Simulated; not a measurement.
# B6K2H6, PBE: a self-consistent calculation at fixed positions

Program: an electronic-structure code (development build), plane waves with its own PAW datasets. The cell is disordered. It was generated, and needn't be a real material.

## Input

Lengths are in Å, energies in eV and positions fractional. Keys for the starting density, mixing and convergence are left out.

```yaml
crystal:
  lattice:
    - [4.87255, -0.648267, 0.057946]
    - [0.975667, 5.80212, -0.402458]
    - [0.943836, -0.118049, 6.231355]
  atoms:
    - { symbol: B, position: [0.614611, 0.784832, 0.04228] }
    - { symbol: B, position: [0.545873, 0.113291, 0.926667] }
    - { symbol: B, position: [0.357994, 0.22549, 0.607263] }
    - { symbol: B, position: [0.672672, 0.46688, 0.821811] }
    - { symbol: B, position: [0.749061, 0.686112, 0.488072] }
    - { symbol: B, position: [0.739821, 0.034368, 0.600212] }
    - { symbol: K, position: [0.193195, 0.768805, 0.749691] }
    - { symbol: K, position: [0.029566, 0.333416, 0.168517] }
    - { symbol: H, position: [0.897301, 0.299459, 0.582939] }
    - { symbol: H, position: [0.547782, 0.442181, 0.474302] }
    - { symbol: H, position: [0.889886, 0.81768, 0.191919] }
    - { symbol: H, position: [0.719453, 0.001886, 0.295637] }
    - { symbol: H, position: [0.895383, 0.147412, 0.816938] }
    - { symbol: H, position: [0.427887, 0.589446, 0.320475] }
kpoints:
  mp_grid: { grid: [4, 3, 3], shift: [0.5, 0.0, 0.5] }
magnetization:
  spin_polarized: false
scf:
  occupations: { method: fermi_dirac }
  lower_state_search: "off"
hamiltonian:
  pseudopotentials: { kind: paw }
  xc: pbe
basis:
  ecutwfc: 420
```

## Result

- Free energy: -4086.9105 eV per cell, -291.9222 eV per atom (its zero depends on the PAW datasets)
- Energy extrapolated to zero smearing: -4086.8531 eV per cell
- Valence electrons: 42
- k-points at the start of the run: 18
- Spin: not polarised

Electrons near each atom are the smooth valence density's integral over a sphere (radii in Å: B 1.15, K 1.40, H 0.66). The spheres may overlap, only waves up to 11 Å⁻¹ are summed, and the values aren't ionic charges.

| Atom | Electrons |
|---|---|
| B 1 | 2.16 |
| B 2 | 2.30 |
| B 3 | 2.15 |
| B 4 | 2.16 |
| B 5 | 2.17 |
| B 6 | 2.38 |
| K 7 | 7.92 |
| K 8 | 7.87 |
| H 9 | 0.53 |
| H 10 | 0.54 |
| H 11 | 0.54 |
| H 12 | 0.50 |
| H 13 | 0.55 |
| H 14 | 0.50 |

Long-wave Fourier components of the smooth valence density, as its integral over the cell times exp(-iG·r), in electrons:

| h k l | d, Å | Re | Im |
|---|---|---|---|
| 0 0 1 | 6.205 | 1.34 | 5.07 |
| 0 1 0 | 5.881 | -1.13 | -0.10 |
| 1 0 0 | 4.846 | 3.20 | 1.04 |
| 0 1 -1 | 4.420 | 5.99 | -5.34 |
| 1 0 1 | 4.167 | 5.27 | -4.78 |
| 0 1 1 | 4.131 | -6.70 | 2.32 |
| 1 1 0 | 3.823 | -0.10 | -1.61 |
| 1 -1 0 | 3.661 | -4.47 | 3.40 |
| 1 0 -1 | 3.546 | -1.88 | 2.88 |
| 1 -1 1 | 3.412 | 5.81 | -1.91 |
| 1 1 1 | 3.388 | -6.48 | 6.03 |
| 1 1 -1 | 3.136 | 2.27 | -11.3 |
| 0 0 2 | 3.103 | -5.60 | -4.80 |
| 1 -1 -1 | 2.946 | -10.1 | 6.46 |

This state isn't known to be the ground state.
